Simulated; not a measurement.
# NaBa2ReO6, PBE: a self-consistent calculation at fixed positions

Program: an electronic-structure code (development build), plane waves with its own PAW datasets. The cell matches entry 1530581 of the Crystallography Open Database, at 1.016 times its volume per atom.

## Input

Lengths are in Å, energies in eV and positions fractional. Keys for the starting density, mixing and convergence are left out.

```yaml
crystal:
  lattice:
    - [0.0, 4.16136, 4.16136]
    - [4.16136, 0.0, 4.16136]
    - [4.16136, 4.16136, 0.0]
  atoms:
    - { symbol: Na, position: [0.5, 0.5, 0.5] }
    - { symbol: Ba, position: [0.25, 0.25, 0.25] }
    - { symbol: Ba, position: [0.75, 0.75, 0.75] }
    - { symbol: Re, position: [0.0, 0.0, 0.0] }
    - { symbol: O, position: [0.776, 0.224, 0.224] }
    - { symbol: O, position: [0.224, 0.776, 0.224] }
    - { symbol: O, position: [0.224, 0.776, 0.776] }
    - { symbol: O, position: [0.776, 0.224, 0.776] }
    - { symbol: O, position: [0.224, 0.224, 0.776] }
    - { symbol: O, position: [0.776, 0.776, 0.224] }
kpoints:
  mp_grid: { grid: [4, 4, 4], shift: [0.0, 0.0, 0.0] }
magnetization:
  spin_polarized: false
scf:
  occupations: { method: fermi_dirac }
  lower_state_search: "off"
hamiltonian:
  pseudopotentials: { kind: paw }
  xc: pbe
basis:
  ecutwfc: 420
```

## Result

- Free energy: -27666.4935 eV per cell, -2766.6494 eV per atom (its zero depends on the PAW datasets)
- Energy extrapolated to zero smearing: -27666.4935 eV per cell
- Valence electrons: 80
- k-points at the start of the run: 8
- Spin: not polarised

Electrons near each atom are the smooth valence density's integral over a sphere (radii in Å: Na 1.40, Ba 1.40, Re 1.40, O 0.95). The spheres may overlap, only waves up to 11 Å⁻¹ are summed, and the values aren't ionic charges.

| Atom | Electrons |
|---|---|
| Na 1 | 8.60 |
| Ba 2 | 7.35 |
| Ba 3 | 7.35 |
| Re 4 | 15.25 |
| O 5 | 5.74 |
| O 6 | 5.74 |
| O 7 | 5.74 |
| O 8 | 5.74 |
| O 9 | 5.74 |
| O 10 | 5.74 |

Long-wave Fourier components of the smooth valence density, as its integral over the cell times exp(-iG·r), in electrons:

| h k l | d, Å | Re | Im |
|---|---|---|---|
| 0 0 1 | 4.805 | 8.77 | 0.00 |
| 0 1 0 | 4.805 | 8.77 | 0.00 |
| 1 0 0 | 4.805 | 8.77 | 0.00 |
| 1 1 1 | 4.805 | 8.77 | 0.00 |
| 0 1 1 | 4.161 | 18.1 | 0.00 |
| 1 0 1 | 4.161 | 18.1 | 0.00 |
| 1 1 0 | 4.161 | 18.1 | 0.00 |
| 0 1 -1 | 2.942 | 13.0 | 0.00 |
| 1 0 -1 | 2.942 | 13.0 | 0.00 |
| 1 1 2 | 2.942 | 13.0 | 0.00 |
| 1 -1 0 | 2.942 | 13.0 | 0.00 |
| 1 2 1 | 2.942 | 13.0 | 0.00 |
| 2 1 1 | 2.942 | 13.0 | 0.00 |
| 0 1 2 | 2.509 | -0.88 | 0.00 |

This state isn't known to be the ground state.
